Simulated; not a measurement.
# SnTl2Cl6, PBE: a self-consistent calculation at fixed positions

Program: an electronic-structure code (development build), plane waves with its own PAW datasets. The cell matches entry 1010177 of the Crystallography Open Database, at 1.029 times its volume per atom.

## Input

Lengths are in Å, energies in eV and positions fractional. Keys for the starting density, mixing and convergence are left out.

```yaml
crystal:
  lattice:
    - [0.0, 5.033399, 5.033399]
    - [5.033399, 0.0, 5.033399]
    - [5.033399, 5.033399, 0.0]
  atoms:
    - { symbol: Sn, position: [0.0, 0.0, 0.0] }
    - { symbol: Tl, position: [0.25, 0.25, 0.25] }
    - { symbol: Tl, position: [0.75, 0.75, 0.75] }
    - { symbol: Cl, position: [0.76, 0.24, 0.24] }
    - { symbol: Cl, position: [0.24, 0.76, 0.24] }
    - { symbol: Cl, position: [0.24, 0.76, 0.76] }
    - { symbol: Cl, position: [0.76, 0.24, 0.76] }
    - { symbol: Cl, position: [0.24, 0.24, 0.76] }
    - { symbol: Cl, position: [0.76, 0.76, 0.24] }
kpoints:
  mp_grid: { grid: [3, 3, 3], shift: [0.0, 0.0, 0.0] }
magnetization:
  spin_polarized: false
scf:
  occupations: { method: fermi_dirac, width: 0.0293 }
  lower_state_search: "off"
hamiltonian:
  pseudopotentials: { kind: paw }
  xc: pbe
basis:
  ecutwfc: 420
```

## Result

- Free energy: -35398.6774 eV per cell, -3933.1864 eV per atom (its zero depends on the PAW datasets)
- Energy extrapolated to zero smearing: -35398.6774 eV per cell
- Valence electrons: 82
- k-points at the start of the run: 4
- Spin: not polarised

Electrons near each atom are the smooth valence density's integral over a sphere (radii in Å: Sn 1.40, Tl 1.40, Cl 1.28). The spheres may overlap, only waves up to 11 Å⁻¹ are summed, and the values aren't ionic charges.

| Atom | Electrons |
|---|---|
| Sn 1 | 12.38 |
| Tl 2 | 11.07 |
| Tl 3 | 11.07 |
| Cl 4 | 6.22 |
| Cl 5 | 6.22 |
| Cl 6 | 6.22 |
| Cl 7 | 6.22 |
| Cl 8 | 6.22 |
| Cl 9 | 6.22 |

Long-wave Fourier components of the smooth valence density, as its integral over the cell times exp(-iG·r), in electrons:

| h k l | d, Å | Re | Im |
|---|---|---|---|
| 0 0 1 | 5.812 | 13.8 | 0.00 |
| 0 1 0 | 5.812 | 13.8 | 0.00 |
| 1 0 0 | 5.812 | 13.8 | 0.00 |
| 1 1 1 | 5.812 | 13.8 | 0.00 |
| 0 1 1 | 5.033 | 2.13 | 0.00 |
| 1 0 1 | 5.033 | 2.13 | 0.00 |
| 1 1 0 | 5.033 | 2.13 | 0.00 |
| 0 1 -1 | 3.559 | 16.7 | 0.00 |
| 1 0 -1 | 3.559 | 16.7 | 0.00 |
| 1 1 2 | 3.559 | 16.7 | 0.00 |
| 1 -1 0 | 3.559 | 16.7 | 0.00 |
| 1 2 1 | 3.559 | 16.7 | 0.00 |
| 2 1 1 | 3.559 | 16.7 | 0.00 |
| 0 1 2 | 3.035 | 7.66 | 0.00 |

This state isn't known to be the ground state.
